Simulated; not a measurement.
# Ag2Eu2As2, RPBE: a self-consistent calculation at fixed positions

Program: an electronic-structure code (development build), plane waves with its own PAW datasets. The cell is a crystal's, with a point defect. It was generated, and needn't be a real material.

## Input

Lengths are in Å, energies in eV and positions fractional. Keys for the starting density, mixing and convergence are left out.

```yaml
crystal:
  lattice:
    - [2.345763, 3.945699, -0.077628]
    - [-2.327801, 3.935329, 0.031459]
    - [-0.19583, -0.047852, 8.411464]
  atoms:
    - { symbol: Ag, position: [0.023014, 0.973055, 0.997538] }
    - { symbol: Eu, position: [0.016323, 0.985988, 0.499202] }
    - { symbol: As, position: [0.336391, 0.310327, 0.247231] }
    - { symbol: As, position: [0.682998, 0.646724, 0.751459] }
    - { symbol: Ag, position: [0.356663, 0.321183, 0.755647] }
    - { symbol: Eu, position: [0.669059, 0.677624, 0.247925] }
kpoints:
  mp_grid: { grid: [5, 5, 2], shift: [0.5, 0.0, 0.5] }
magnetization:
  spin_polarized: false
scf:
  occupations: { method: gaussian, width: 0.0395 }
  lower_state_search: "off"
hamiltonian:
  pseudopotentials: { kind: paw }
  xc: rpbe
basis:
  ecutwfc: 420
```

## Result

- Free energy: -42463.3577 eV per cell, -7077.2263 eV per atom (its zero depends on the PAW datasets)
- Energy extrapolated to zero smearing: -42463.3411 eV per cell
- Valence electrons: 102
- k-points at the start of the run: 25
- Spin: not polarised

Electrons near each atom are the smooth valence density's integral over a sphere (radii in Å: Ag 1.40, Eu 1.40, As 1.40). The spheres may overlap, only waves up to 11 Å⁻¹ are summed, and the values aren't ionic charges.

| Atom | Electrons |
|---|---|
| Ag 1 | 17.84 |
| Eu 2 | 14.70 |
| As 3 | 14.26 |
| As 4 | 13.92 |
| Ag 5 | 18.06 |
| Eu 6 | 14.99 |

Long-wave Fourier components of the smooth valence density, as its integral over the cell times exp(-iG·r), in electrons:

| h k l | d, Å | Re | Im |
|---|---|---|---|
| 0 0 1 | 8.404 | 3.68 | 2.57 |
| 0 0 2 | 4.202 | -24.2 | 1.14 |
| 1 0 0 | 4.025 | 0.59 | -4.10 |
| 0 1 0 | 4.010 | 3.41 | -0.84 |
| 1 1 0 | 3.940 | 0.62 | 2.99 |
| 1 0 -1 | 3.697 | 1.50 | 0.76 |
| 0 1 1 | 3.668 | 5.89 | -2.80 |
| 1 1 -1 | 3.583 | 5.67 | -0.77 |
| 0 1 -1 | 3.572 | -0.73 | 4.75 |
| 1 0 1 | 3.567 | 3.44 | -3.27 |
| 1 1 1 | 3.552 | -0.32 | 2.60 |
| 1 0 -2 | 2.976 | 43.1 | -2.05 |
| 0 1 2 | 2.952 | 41.5 | 7.21 |
| 1 1 -2 | 2.891 | 43.5 | -2.79 |

A later search on this cell and these settings reached a state 1.8 meV per atom lower, so the state above isn't the ground state.
